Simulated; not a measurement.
# N8, PBE: a self-consistent calculation at fixed positions

Program: an electronic-structure code (development build), plane waves with its own PAW datasets. The cell is strained, with displaced atoms. It was generated, and needn't be a real material.

## Input

Lengths are in Å, energies in eV and positions fractional. Keys for the starting density, mixing and convergence are left out.

```yaml
crystal:
  lattice:
    - [5.77867151, 0.01672423, -0.00132454]
    - [0.01672423, 5.65615206, -0.0382517]
    - [-0.00132454, -0.0382517, 5.72984927]
  atoms:
    - { symbol: "N", position: [0.0547962, 0.05887236, 0.05061728] }
    - { symbol: "N", position: [0.44592411, 0.93823454, 0.54437216] }
    - { symbol: "N", position: [0.5604853, 0.44475935, 0.94568222] }
    - { symbol: "N", position: [0.95389648, 0.5674833, 0.44175775] }
    - { symbol: "N", position: [0.941097, 0.95052676, 0.94830832] }
    - { symbol: "N", position: [0.54578789, 0.03994244, 0.45064758] }
    - { symbol: "N", position: [0.43835271, 0.5496658, 0.06188146] }
    - { symbol: "N", position: [0.04544533, 0.45188952, 0.56138356] }
kpoints:
  mp_grid: { grid: [3, 3, 3], shift: [0.5, 0.5, 0.5] }
magnetization:
  spin_polarized: false
scf:
  occupations: { method: fermi_dirac, width: 0.0125 }
  lower_state_search: "off"
hamiltonian:
  pseudopotentials: { kind: paw }
  xc: pbe
basis:
  ecutwfc: 420
```

## Result

- Free energy: -3070.6645 eV per cell, -383.8331 eV per atom (its zero depends on the PAW datasets)
- Energy extrapolated to zero smearing: -3070.6645 eV per cell
- Valence electrons: 40
- k-points at the start of the run: 14
- Spin: not polarised

Electrons near each atom are the smooth valence density's integral over a sphere (radii in Å: N 1.02). The spheres may overlap, only waves up to 11 Å⁻¹ are summed, and the values aren't ionic charges.

| Atom | Electrons |
|---|---|
| N 1 | 5.64 |
| N 2 | 6.01 |
| N 3 | 5.41 |
| N 4 | 5.57 |
| N 5 | 5.64 |
| N 6 | 6.01 |
| N 7 | 5.41 |
| N 8 | 5.57 |

Long-wave Fourier components of the smooth valence density, as its integral over the cell times exp(-iG·r), in electrons:

| h k l | d, Å | Re | Im |
|---|---|---|---|
| 1 0 0 | 5.779 | 0.16 | -0.12 |
| 0 0 1 | 5.729 | -0.06 | -0.22 |
| 0 1 0 | 5.656 | 0.12 | 0.68 |
| 1 0 -1 | 4.069 | 0.78 | -0.11 |
| 1 0 1 | 4.068 | -0.01 | 0.63 |
| 1 1 0 | 4.054 | -0.30 | -0.06 |
| 0 1 -1 | 4.052 | -0.62 | -1.20 |
| 1 -1 0 | 4.030 | -0.37 | 0.20 |
| 0 1 1 | 3.998 | 0.12 | -1.33 |
| 1 1 -1 | 3.325 | 23.1 | 0.17 |
| 1 -1 1 | 3.311 | 23.3 | 0.06 |
| 1 1 1 | 3.294 | 23.3 | 0.21 |
| 1 -1 -1 | 3.282 | 23.1 | 0.39 |
| 2 0 0 | 2.889 | 19.4 | 0.44 |

This state isn't known to be the ground state.
